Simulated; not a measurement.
# Mn2Ti, HSE06: a self-consistent calculation at fixed positions

Program: an electronic-structure code (development build), plane waves with its own PAW datasets. The cell is a crystal's, with a point defect. It was generated, and needn't be a real material.

## Input

Lengths are in Å, energies in eV and positions fractional. Keys for the starting density, mixing and convergence are left out.

```yaml
crystal:
  lattice:
    - [3.762721, 0.008405, 0.103904]
    - [-1.874082, 3.095076, -0.062435]
    - [0.147882, -0.017228, 5.122055]
  atoms:
    - { symbol: Mn, position: [0.98218, 0.989472, 0.006691], spin: 4.5 }
    - { symbol: Mn, position: [0.98569, 0.983259, 0.516821], spin: 4.5 }
    - { symbol: Ti, position: [0.68116, 0.355512, 0.76431], spin: 1.0 }
kpoints:
  mp_grid: { grid: [3, 4, 2], shift: [0, 0, 0] }
magnetization:
  spin_polarized: true
scf:
  occupations: { method: fermi_dirac }
hamiltonian:
  pseudopotentials: { kind: paw }
  xc: hse06
basis:
  ecutwfc: 420
```

## Result

The hybrid ran on the mesh above. Its free energy and density were then corrected to a 6×6×4 mesh, by adding the change that a PBE run showed between the two meshes.

- Free energy: -10291.2725 eV per cell, -3430.4242 eV per atom (its zero depends on the PAW datasets)
- Valence electrons: 42
- k-points at the start of the run: 14
- Spin: collinear
- Total spin moment of the cell: about 5.7 μB

Electrons near each atom are the smooth valence density's integral over a sphere (radii in Å: Mn 1.40, Ti 1.40). The spheres may overlap, only waves up to 11 Å⁻¹ are summed, and the values aren't ionic charges. The spin moments are the program's own, from other spheres that don't overlap.

| Atom | Electrons | Spin moment, μB |
|---|---|---|
| Mn 1 | 14.37 | 3.64 |
| Mn 2 | 14.35 | 3.67 |
| Ti 3 | 11.31 | -1.43 |

Long-wave Fourier components of the smooth valence density, as its integral over the cell times exp(-iG·r), in electrons:

| h k l | d, Å | Re | Im |
|---|---|---|---|
| 0 0 1 | 5.116 | 0.96 | 10.8 |
| 1 0 0 | 3.221 | 18.2 | 9.24 |
| 1 -1 0 | 3.207 | 18.0 | -6.55 |
| 0 1 0 | 3.099 | 16.3 | -4.09 |
| 1 -1 1 | 2.783 | 5.89 | -2.29 |
| 1 0 1 | 2.782 | -6.53 | -1.28 |
| 1 0 -1 | 2.672 | 5.87 | 2.71 |
| 0 1 -1 | 2.659 | -5.31 | 2.47 |
| 1 -1 -1 | 2.656 | -6.08 | 2.26 |
| 0 1 1 | 2.643 | 4.72 | -4.09 |
| 0 0 2 | 2.558 | 12.0 | -1.57 |
| 1 -1 2 | 2.052 | 18.3 | 1.98 |
| 1 0 2 | 2.048 | 16.6 | -5.60 |
| 0 1 -2 | 1.980 | 16.7 | 7.70 |

This state isn't known to be the ground state.
